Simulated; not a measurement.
# C7P8F, PBE: a self-consistent calculation at fixed positions

Program: an electronic-structure code (development build), plane waves with its own PAW datasets. The cell is a crystal's, with a point defect. It was generated, and needn't be a real material.

## Input

Lengths are in Å, energies in eV and positions fractional. Keys for the starting density, mixing and convergence are left out.

```yaml
crystal:
  lattice:
    - [5.206854, 0.003582, -0.008237]
    - [0.003524, 5.153593, -0.003357]
    - [-0.01443, -0.005978, 9.172597]
  atoms:
    - { symbol: C, position: [0.146422, 0.650029, 0.330128] }
    - { symbol: C, position: [0.360309, 0.339538, 0.83819] }
    - { symbol: C, position: [0.64013, 0.843786, 0.668864] }
    - { symbol: C, position: [0.860007, 0.160954, 0.159993] }
    - { symbol: P, position: [0.304934, 0.157763, 0.286354] }
    - { symbol: P, position: [0.195902, 0.818227, 0.779604] }
    - { symbol: P, position: [0.799628, 0.342288, 0.715624] }
    - { symbol: P, position: [0.68778, 0.658334, 0.211722] }
    - { symbol: F, position: [0.404982, 0.929291, 0.033707] }
    - { symbol: C, position: [0.096091, 0.077016, 0.537547] }
    - { symbol: C, position: [0.898465, 0.576471, 0.963809] }
    - { symbol: C, position: [0.58906, 0.415112, 0.464663] }
    - { symbol: P, position: [0.429318, 0.419121, 0.132962] }
    - { symbol: P, position: [0.085764, 0.573304, 0.631099] }
    - { symbol: P, position: [0.922544, 0.07717, 0.870396] }
    - { symbol: P, position: [0.586484, 0.931499, 0.369913] }
kpoints:
  mp_grid: { grid: [4, 4, 2], shift: [0.0, 0.5, 0.0] }
magnetization:
  spin_polarized: false
scf:
  occupations: { method: fermi_dirac }
  lower_state_search: "off"
hamiltonian:
  pseudopotentials: { kind: paw }
  xc: pbe
total_charge: 1
basis:
  ecutwfc: 420
```

## Result

- Free energy: -8570.9798 eV per cell, -535.6862 eV per atom (its zero depends on the PAW datasets)
- Energy extrapolated to zero smearing: -8570.7923 eV per cell
- Valence electrons: 74
- k-points at the start of the run: 16
- Spin: not polarised

Electrons near each atom are the smooth valence density's integral over a sphere (radii in Å: C 1.06, P 1.39, F 0.96). The spheres may overlap, only waves up to 11 Å⁻¹ are summed, and the values aren't ionic charges.

| Atom | Electrons |
|---|---|
| C 1 | 2.96 |
| C 2 | 2.95 |
| C 3 | 2.97 |
| C 4 | 2.96 |
| P 5 | 4.76 |
| P 6 | 4.80 |
| P 7 | 4.72 |
| P 8 | 4.79 |
| F 9 | 6.56 |
| C 10 | 2.97 |
| C 11 | 2.96 |
| C 12 | 2.97 |
| P 13 | 4.80 |
| P 14 | 4.87 |
| P 15 | 4.58 |
| P 16 | 4.71 |

Long-wave Fourier components of the smooth valence density, as its integral over the cell times exp(-iG·r), in electrons:

| h k l | d, Å | Re | Im |
|---|---|---|---|
| 0 0 1 | 9.173 | 3.31 | -0.52 |
| 1 0 0 | 5.207 | -3.32 | -1.84 |
| 0 1 0 | 5.154 | 2.62 | 0.96 |
| 0 0 2 | 4.586 | -4.05 | -1.67 |
| 1 0 -1 | 4.534 | -2.33 | -9.58 |
| 1 0 1 | 4.522 | -3.07 | 6.88 |
| 0 1 -1 | 4.495 | 3.01 | 1.10 |
| 0 1 1 | 4.490 | 2.67 | -0.52 |
| 1 1 0 | 3.665 | -1.54 | -3.91 |
| 1 -1 0 | 3.660 | -3.64 | -1.94 |
| 1 0 -2 | 3.447 | -5.24 | -2.50 |
| 1 0 2 | 3.436 | 0.22 | -0.57 |
| 0 1 -2 | 3.428 | 2.55 | 0.92 |
| 0 1 2 | 3.424 | 4.12 | 0.50 |

This state isn't known to be the ground state.
